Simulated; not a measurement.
# Nd2Si4, PBE: a self-consistent calculation at fixed positions

Program: an electronic-structure code (development build), plane waves with its own PAW datasets. The cell is a known structure type with other elements put in, then strained and with its atoms displaced. It was generated, and needn't be a real material.

## Input

Lengths are in Å, energies in eV and positions fractional. Keys for the starting density, mixing and convergence are left out.

```yaml
crystal:
  lattice:
    - [2.291379, 3.891272, -0.020157]
    - [-2.198468, 3.83763, -0.084721]
    - [0.104356, -0.097869, 7.296662]
  atoms:
    - { symbol: Nd, position: [0.00998, 0.008616, 0.24833] }
    - { symbol: Nd, position: [0.991829, 0.99705, 0.743631] }
    - { symbol: Si, position: [0.329496, 0.341626, 0.037907] }
    - { symbol: Si, position: [0.669739, 0.654733, 0.539786] }
    - { symbol: Si, position: [0.337353, 0.323831, 0.451995] }
    - { symbol: Si, position: [0.672737, 0.669231, 0.959204] }
kpoints:
  mp_grid: { grid: [5, 5, 3], shift: [0.0, 0.0, 0.0] }
magnetization:
  spin_polarized: false
scf:
  occupations: { method: fermi_dirac }
  lower_state_search: "off"
hamiltonian:
  pseudopotentials: { kind: paw }
  xc: pbe
basis:
  ecutwfc: 420
```

## Result

- Free energy: -17204.3551 eV per cell, -2867.3925 eV per atom (its zero depends on the PAW datasets)
- Energy extrapolated to zero smearing: -17203.8178 eV per cell
- Valence electrons: 44
- k-points at the start of the run: 38
- Spin: not polarised

Electrons near each atom are the smooth valence density's integral over a sphere (radii in Å: Nd 1.40, Si 1.40). The spheres may overlap, only waves up to 11 Å⁻¹ are summed, and the values aren't ionic charges.

| Atom | Electrons |
|---|---|
| Nd 1 | 11.63 |
| Nd 2 | 11.61 |
| Si 3 | 3.22 |
| Si 4 | 3.22 |
| Si 5 | 3.23 |
| Si 6 | 3.21 |

Long-wave Fourier components of the smooth valence density, as its integral over the cell times exp(-iG·r), in electrons:

| h k l | d, Å | Re | Im |
|---|---|---|---|
| 0 0 1 | 7.292 | -0.31 | -0.12 |
| 1 0 0 | 3.922 | 13.6 | -0.04 |
| 1 1 0 | 3.862 | 13.3 | -0.42 |
| 0 1 0 | 3.840 | 13.3 | -0.37 |
| 0 0 2 | 3.646 | -10.4 | -0.62 |
| 1 0 1 | 3.471 | -2.41 | -0.03 |
| 0 1 -1 | 3.453 | 1.61 | 0.13 |
| 1 1 -1 | 3.453 | -0.17 | 0.07 |
| 1 0 -1 | 3.438 | 2.08 | -0.11 |
| 1 1 1 | 3.375 | -0.45 | 0.18 |
| 0 1 1 | 3.345 | -2.04 | 0.12 |
| 0 1 -2 | 2.696 | -12.5 | 0.74 |
| 1 1 -2 | 2.689 | -12.2 | 0.90 |
| 1 0 2 | 2.686 | -12.2 | -0.51 |

This state isn't known to be the ground state.
